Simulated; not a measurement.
# PbBSc3Sn, PBEsol: a self-consistent calculation at fixed positions

Program: an electronic-structure code (development build), plane waves with its own PAW datasets. The cell is a crystal's, with a point defect. It was generated, and needn't be a real material.

## Input

Lengths are in Å, energies in eV and positions fractional. Keys for the starting density, mixing and convergence are left out.

```yaml
crystal:
  lattice:
    - [5.184636, -0.101397, 0.067694]
    - [-0.101397, 5.164063, 0.000223]
    - [0.067694, 0.000223, 5.171873]
  atoms:
    - { symbol: Pb, position: [0.994038, 0.009244, 0.991912] }
    - { symbol: B, position: [0.506583, 0.496659, 0.502235] }
    - { symbol: Sc, position: [0.001442, 0.49619, 0.493319] }
    - { symbol: Sc, position: [0.497705, 0.005284, 0.512076] }
    - { symbol: Sc, position: [0.506657, 0.50404, 0.999369] }
    - { symbol: Sn, position: [0.506285, 0.961615, 0.98683] }
kpoints:
  mp_grid: { grid: [4, 4, 4], shift: [0.0, 0.5, 0.5] }
magnetization:
  spin_polarized: false
scf:
  occupations: { method: fermi_dirac }
  lower_state_search: "off"
hamiltonian:
  pseudopotentials: { kind: paw }
  xc: pbesol
basis:
  ecutwfc: 420
```

## Result

- Free energy: -24188.9645 eV per cell, -4031.4941 eV per atom (its zero depends on the PAW datasets)
- Energy extrapolated to zero smearing: -24188.9092 eV per cell
- Valence electrons: 64
- k-points at the start of the run: 32
- Spin: not polarised

Electrons near each atom are the smooth valence density's integral over a sphere (radii in Å: Pb 1.40, B 1.15, Sc 1.40, Sn 1.40). The spheres may overlap, only waves up to 11 Å⁻¹ are summed, and the values aren't ionic charges.

| Atom | Electrons |
|---|---|
| Pb 1 | 12.22 |
| B 2 | 2.49 |
| Sc 3 | 9.27 |
| Sc 4 | 9.68 |
| Sc 5 | 9.74 |
| Sn 6 | 12.98 |

Long-wave Fourier components of the smooth valence density, as its integral over the cell times exp(-iG·r), in electrons:

| h k l | d, Å | Re | Im |
|---|---|---|---|
| 1 0 0 | 5.180 | -11.9 | 1.13 |
| 0 0 1 | 5.170 | 11.3 | 1.89 |
| 0 1 0 | 5.161 | 10.9 | 1.75 |
| 1 -1 0 | 3.730 | -5.63 | 3.21 |
| 1 0 1 | 3.708 | -6.01 | -0.16 |
| 0 1 1 | 3.654 | 12.6 | 4.44 |
| 0 1 -1 | 3.651 | 12.9 | 0.39 |
| 1 0 -1 | 3.613 | -5.87 | 2.35 |
| 1 1 0 | 3.587 | -5.72 | -2.60 |
| 1 -1 1 | 3.051 | 17.1 | 2.65 |
| 1 -1 -1 | 2.999 | 17.2 | 3.52 |
| 1 1 1 | 2.973 | 16.9 | -2.67 |
| 1 1 -1 | 2.922 | 16.4 | -1.71 |
| 2 0 0 | 2.590 | 31.1 | -0.59 |

This state isn't known to be the ground state.
